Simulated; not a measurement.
# Co2Sc4, PBE: a self-consistent calculation at fixed positions

Program: an electronic-structure code (development build), plane waves with its own PAW datasets. The cell is strained, with displaced atoms. It was generated, and needn't be a real material.

## Input

Lengths are in Å, energies in eV and positions fractional. Keys for the starting density, mixing and convergence are left out.

```yaml
crystal:
  lattice:
    - [-3.315389, 3.179393, 2.91972]
    - [3.17841, -3.295367, 2.895878]
    - [3.295661, 3.275639, -3.051363]
  atoms:
    - { symbol: Co, position: [0.238608, 0.220353, 0.980222], spin: 3, spin_axis: [0.59286, 0.58925, -0.54891] }
    - { symbol: Co, position: [0.74726, 0.756886, 0.990013], spin: 3, spin_axis: [0.59286, 0.58925, -0.54891] }
    - { symbol: Sc, position: [0.67345, 0.154207, 0.848488] }
    - { symbol: Sc, position: [0.1746, 0.326664, 0.502701] }
    - { symbol: Sc, position: [0.326055, 0.827472, 0.150772] }
    - { symbol: Sc, position: [0.830636, 0.678552, 0.50939] }
kpoints:
  mp_grid: { grid: [4, 4, 4], shift: [0.5, 0.0, 0.0] }
magnetization:
  noncollinear: true
  spin_orbit: false
scf:
  occupations: { method: gaussian, width: 0.1143 }
hamiltonian:
  pseudopotentials: { kind: paw }
  xc: pbe
basis:
  ecutwfc: 420
```

## Result

- Free energy: -18796.7944 eV per cell, -3132.7991 eV per atom (its zero depends on the PAW datasets)
- Energy extrapolated to zero smearing: -18796.7704 eV per cell
- Valence electrons: 78
- k-points at the start of the run: 32
- Spin: spinor wavefunctions, with every site's spin moment under 0.01 μB

Electrons near each atom are the smooth valence density's integral over a sphere (radii in Å: Co 1.39, Sc 1.40). The spheres may overlap, only waves up to 11 Å⁻¹ are summed, and the values aren't ionic charges.

| Atom | Electrons |
|---|---|
| Co 1 | 16.57 |
| Co 2 | 16.57 |
| Sc 3 | 9.52 |
| Sc 4 | 9.49 |
| Sc 5 | 9.47 |
| Sc 6 | 9.52 |

Long-wave Fourier components of the smooth valence density, as its integral over the cell times exp(-iG·r), in electrons:

| h k l | d, Å | Re | Im |
|---|---|---|---|
| 1 -1 0 | 4.585 | 22.6 | 0.14 |
| 0 0 1 | 4.551 | 22.6 | 3.47 |
| 1 0 -1 | 4.428 | -0.11 | -0.16 |
| 0 1 -1 | 4.406 | 3.71 | -0.25 |
| 1 0 0 | 4.231 | 0.94 | -0.10 |
| 0 1 0 | 4.222 | 4.46 | 0.84 |
| 1 -1 -1 | 3.234 | 10.8 | -3.03 |
| 1 -1 1 | 3.225 | 10.1 | 2.50 |
| 1 1 -1 | 2.904 | -0.30 | 0.20 |
| 1 0 -2 | 2.647 | 15.1 | 0.36 |
| 0 1 -2 | 2.640 | -15.1 | -1.03 |
| 2 -1 -1 | 2.620 | -18.8 | 0.25 |
| 1 -2 1 | 2.607 | 18.6 | -0.66 |
| 2 -1 0 | 2.576 | 13.8 | -0.44 |

This state isn't known to be the ground state.
